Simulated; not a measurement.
# Hg6Th2, PBE with spin-orbit coupling: a self-consistent calculation at fixed positions

Program: an electronic-structure code (development build), plane waves with its own PAW datasets. The cell is strained, with displaced atoms. It was generated, and needn't be a real material.

## Input

Lengths are in Å, energies in eV and positions fractional. Keys for the starting density, mixing and convergence are left out.

```yaml
crystal:
  lattice:
    - [6.993707, 0.058732, -0.03285]
    - [-3.44599, 5.952876, 0.0198]
    - [-0.023977, 0.002845, 5.062185]
  atoms:
    - { symbol: Hg, position: [0.818666, 0.654783, 0.214395] }
    - { symbol: Hg, position: [0.151099, 0.827842, 0.758815] }
    - { symbol: Hg, position: [0.341153, 0.171309, 0.235642] }
    - { symbol: Hg, position: [0.17819, 0.348864, 0.753976] }
    - { symbol: Hg, position: [0.846837, 0.17191, 0.252103] }
    - { symbol: Hg, position: [0.671413, 0.847417, 0.74545] }
    - { symbol: Th, position: [0.304831, 0.666326, 0.244197] }
    - { symbol: Th, position: [0.658381, 0.340011, 0.741925] }
kpoints:
  mp_grid: { grid: [3, 3, 4], shift: [0.5, 0.5, 0.5] }
magnetization:
  noncollinear: true
  spin_orbit: true
scf:
  occupations: { method: fermi_dirac }
hamiltonian:
  pseudopotentials: { kind: paw_fr }
  xc: pbe
basis:
  ecutwfc: 420
```

## Result

- Free energy: -109740.4998 eV per cell, -13717.5625 eV per atom (its zero depends on the PAW datasets)
- Energy extrapolated to zero smearing: -109740.4228 eV per cell
- Valence electrons: 144
- k-points at the start of the run: 18
- Spin: spinor wavefunctions, with every site's spin moment under 0.01 μB

Electrons near each atom are the smooth valence density's integral over a sphere (radii in Å: Hg 1.40, Th 1.40). The spheres may overlap, only waves up to 11 Å⁻¹ are summed, and the values aren't ionic charges.

| Atom | Electrons |
|---|---|
| Hg 1 | 18.62 |
| Hg 2 | 18.61 |
| Hg 3 | 18.61 |
| Hg 4 | 18.61 |
| Hg 5 | 18.58 |
| Hg 6 | 18.57 |
| Th 7 | 8.42 |
| Th 8 | 8.42 |

Long-wave Fourier components of the smooth valence density, as the integral over the cell of the density times exp(-iG·r), in electrons:

| h k l | d, Å | Re | Im |
|---|---|---|---|
| 1 0 0 | 6.082 | 9.77 | 0.08 |
| 1 -1 0 | 5.993 | 8.79 | -0.67 |
| 0 1 0 | 5.982 | 5.84 | -0.67 |
| 0 0 1 | 5.062 | 5.75 | 0.45 |
| 1 0 -1 | 3.905 | -13.7 | -0.44 |
| 1 -1 -1 | 3.884 | 17.7 | -5.20 |
| 1 0 1 | 3.876 | 16.6 | 0.23 |
| 0 1 1 | 3.866 | -19.0 | 3.02 |
| 0 1 -1 | 3.862 | 16.3 | 1.41 |
| 1 -1 1 | 3.851 | -13.6 | -3.90 |
| 2 -1 0 | 3.496 | -18.3 | 3.57 |
| 1 1 0 | 3.490 | -18.0 | 3.94 |
| 1 -2 0 | 3.439 | -18.3 | 2.62 |
| 2 0 0 | 3.041 | -41.1 | -0.53 |

This state isn't known to be the ground state.
